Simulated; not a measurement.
# Ge2Ag4Li2Be3Te3, a composed functional: a self-consistent calculation at fixed positions

Program: an electronic-structure code (development build), plane waves with its own PAW datasets. The cell is a stack of two films. It was generated, and needn't be a real material.

## Input

Lengths are in Å, energies in eV and positions fractional. Keys for the starting density, mixing and convergence are left out.

```yaml
crystal:
  lattice:
    - [4.021057, 0.176186, 0.07184]
    - [1.857946, -3.485186, 0.042838]
    - [0.302233, -0.033605, 17.454529]
  atoms:
    - { symbol: Ge, position: [0.812945, 0.200468, 0.028274] }
    - { symbol: Ge, position: [0.151199, 0.537083, 0.264626] }
    - { symbol: Ag, position: [0.151522, 0.538862, 0.091051] }
    - { symbol: Ag, position: [0.461459, 0.887714, 0.322941] }
    - { symbol: Ag, position: [0.8, 0.214389, 0.201648] }
    - { symbol: Ag, position: [0.138175, 0.530919, 0.442984] }
    - { symbol: Li, position: [0.478821, 0.86594, 0.14878] }
    - { symbol: Li, position: [0.809099, 0.211503, 0.381052] }
    - { symbol: Be, position: [0.884292, 0.178785, 0.551851] }
    - { symbol: Be, position: [0.19974, 0.519486, 0.708065] }
    - { symbol: Be, position: [0.533852, 0.854692, 0.867798] }
    - { symbol: Te, position: [0.194857, 0.525514, 0.592702] }
    - { symbol: Te, position: [0.531487, 0.855259, 0.748775] }
    - { symbol: Te, position: [0.861475, 0.186398, 0.907397] }
kpoints:
  mp_grid: { grid: [5, 5, 1], shift: [0.0, 0.0, 0.0] }
magnetization:
  spin_polarized: false
scf:
  occupations: { method: fermi_dirac, width: 0.0345 }
  lower_state_search: "off"
hamiltonian:
  pseudopotentials: { kind: paw }
  xc: { exchange: r2scan, correlation: pbesol }
basis:
  ecutwfc: 500
```

## Result

- Free energy: -60768.0252 eV per cell, -4340.5732 eV per atom (its zero depends on the PAW datasets)
- Energy extrapolated to zero smearing: -60768.0164 eV per cell
- Valence electrons: 164
- k-points at the start of the run: 13
- Spin: not polarised

Electrons near each atom are the smooth valence density's integral over a sphere (radii in Å: Ge 1.40, Ag 1.40, Li 1.40, Be 1.31, Te 1.40). The spheres may overlap, only waves up to 11 Å⁻¹ are summed, and the values aren't ionic charges.

| Atom | Electrons |
|---|---|
| Ge 1 | 13.48 |
| Ge 2 | 13.19 |
| Ag 3 | 18.27 |
| Ag 4 | 18.30 |
| Ag 5 | 18.29 |
| Ag 6 | 18.07 |
| Li 7 | 3.10 |
| Li 8 | 3.02 |
| Be 9 | 1.75 |
| Be 10 | 2.39 |
| Be 11 | 2.31 |
| Te 12 | 14.53 |
| Te 13 | 14.49 |
| Te 14 | 14.61 |

Long-wave Fourier components of the smooth valence density, as its integral over the cell times exp(-iG·r), in electrons:

| h k l | d, Å | Re | Im |
|---|---|---|---|
| 0 0 1 | 17.446 | 6.29 | -35.2 |
| 0 0 2 | 8.723 | -9.27 | -3.08 |
| 0 0 3 | 5.815 | 5.52 | -1.07 |
| 0 0 4 | 4.362 | 3.98 | -6.74 |
| 1 0 0 | 3.630 | 17.1 | -9.43 |
| 1 0 1 | 3.575 | 2.40 | 19.7 |
| 0 1 0 | 3.563 | -18.7 | -6.18 |
| 1 0 -1 | 3.534 | 15.6 | 39.9 |
| 0 1 1 | 3.495 | 8.67 | -13.5 |
| 0 0 5 | 3.489 | -4.84 | -8.03 |
| 0 1 -1 | 3.487 | 20.4 | -34.6 |
| 1 0 2 | 3.386 | 20.6 | -15.7 |
| 1 1 0 | 3.371 | 1.22 | 19.3 |
| 1 1 1 | 3.330 | 37.0 | -12.5 |

This state isn't known to be the ground state.
